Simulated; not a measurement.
# Gd4As4S4, a composed functional: a self-consistent calculation at fixed positions

Program: an electronic-structure code (development build), plane waves with its own PAW datasets. The cell is a known structure type with other elements put in, at an estimated volume. It was generated, and needn't be a real material.

## Input

Lengths are in Å, energies in eV and positions fractional. Keys for the starting density, mixing and convergence are left out.

```yaml
crystal:
  lattice:
    - [17.057911, 0.0, 0.0]
    - [0.0, 3.841902, 0.0]
    - [0.0, 0.0, 3.893634]
  atoms:
    - { symbol: Gd, position: [0.35431, 0.25, 0.23588] }
    - { symbol: Gd, position: [0.14569, 0.75, 0.73588] }
    - { symbol: Gd, position: [0.85431, 0.25, 0.26412] }
    - { symbol: Gd, position: [0.64569, 0.75, 0.76412] }
    - { symbol: As, position: [0.49875, 0.25, 0.78565] }
    - { symbol: As, position: [0.00125, 0.75, 0.28565] }
    - { symbol: As, position: [0.99875, 0.25, 0.71435] }
    - { symbol: As, position: [0.50125, 0.75, 0.21435] }
    - { symbol: S, position: [0.18609, 0.25, 0.26366] }
    - { symbol: S, position: [0.31391, 0.75, 0.76366] }
    - { symbol: S, position: [0.68609, 0.25, 0.23634] }
    - { symbol: S, position: [0.81391, 0.75, 0.73634] }
kpoints:
  mp_grid: { grid: [1, 5, 5], shift: [0.5, 0.0, 0.0] }
magnetization:
  spin_polarized: false
scf:
  occupations: { method: fermi_dirac, width: 0.0609 }
  lower_state_search: standard
hamiltonian:
  pseudopotentials: { kind: paw }
  xc: { exchange: r2scan, correlation: pbesol }
basis:
  ecutwfc: 500
```

## Result

- Free energy: -60533.6511 eV per cell, -5044.4709 eV per atom (its zero depends on the PAW datasets)
- Energy extrapolated to zero smearing: -60533.5265 eV per cell
- Valence electrons: 156
- k-points at the start of the run: 13 (the crystal's symmetry wasn't imposed)
- Spin: not polarised

Electrons near each atom are the smooth valence density's integral over a sphere (radii in Å: Gd 1.40, As 1.40, S 1.32). The spheres may overlap, only waves up to 11 Å⁻¹ are summed, and the values aren't ionic charges.

| Atom | Electrons |
|---|---|
| Gd 1 | 15.78 |
| Gd 2 | 15.78 |
| Gd 3 | 15.78 |
| Gd 4 | 15.78 |
| As 5 | 14.10 |
| As 6 | 14.10 |
| As 7 | 14.10 |
| As 8 | 14.10 |
| S 9 | 5.48 |
| S 10 | 5.48 |
| S 11 | 5.48 |
| S 12 | 5.48 |

Long-wave Fourier components of the smooth valence density, as its integral over the cell times exp(-iG·r), in electrons:

| h k l | d, Å | Re | Im |
|---|---|---|---|
| 2 0 0 | 8.529 | 24.3 | 0.00 |
| 4 0 0 | 4.264 | 1.32 | 0.00 |
| 1 0 1 | 3.796 | -13.4 | 0.00 |
| 1 0 -1 | 3.796 | -13.4 | 0.00 |
| 2 0 1 | 3.542 | 35.1 | 0.00 |
| 2 0 -1 | 3.542 | -35.1 | 0.00 |
| 2 1 0 | 3.503 | 36.5 | 0.00 |
| 2 -1 0 | 3.503 | -36.5 | 0.00 |
| 3 0 1 | 3.213 | -4.68 | 0.00 |
| 3 0 -1 | 3.213 | -4.68 | 0.00 |
| 4 0 1 | 2.875 | -11.2 | 0.00 |
| 4 0 -1 | 2.875 | 11.2 | 0.00 |
| 4 1 0 | 2.854 | -8.78 | 0.00 |
| 4 -1 0 | 2.854 | 8.78 | 0.00 |

This state isn't known to be the ground state.
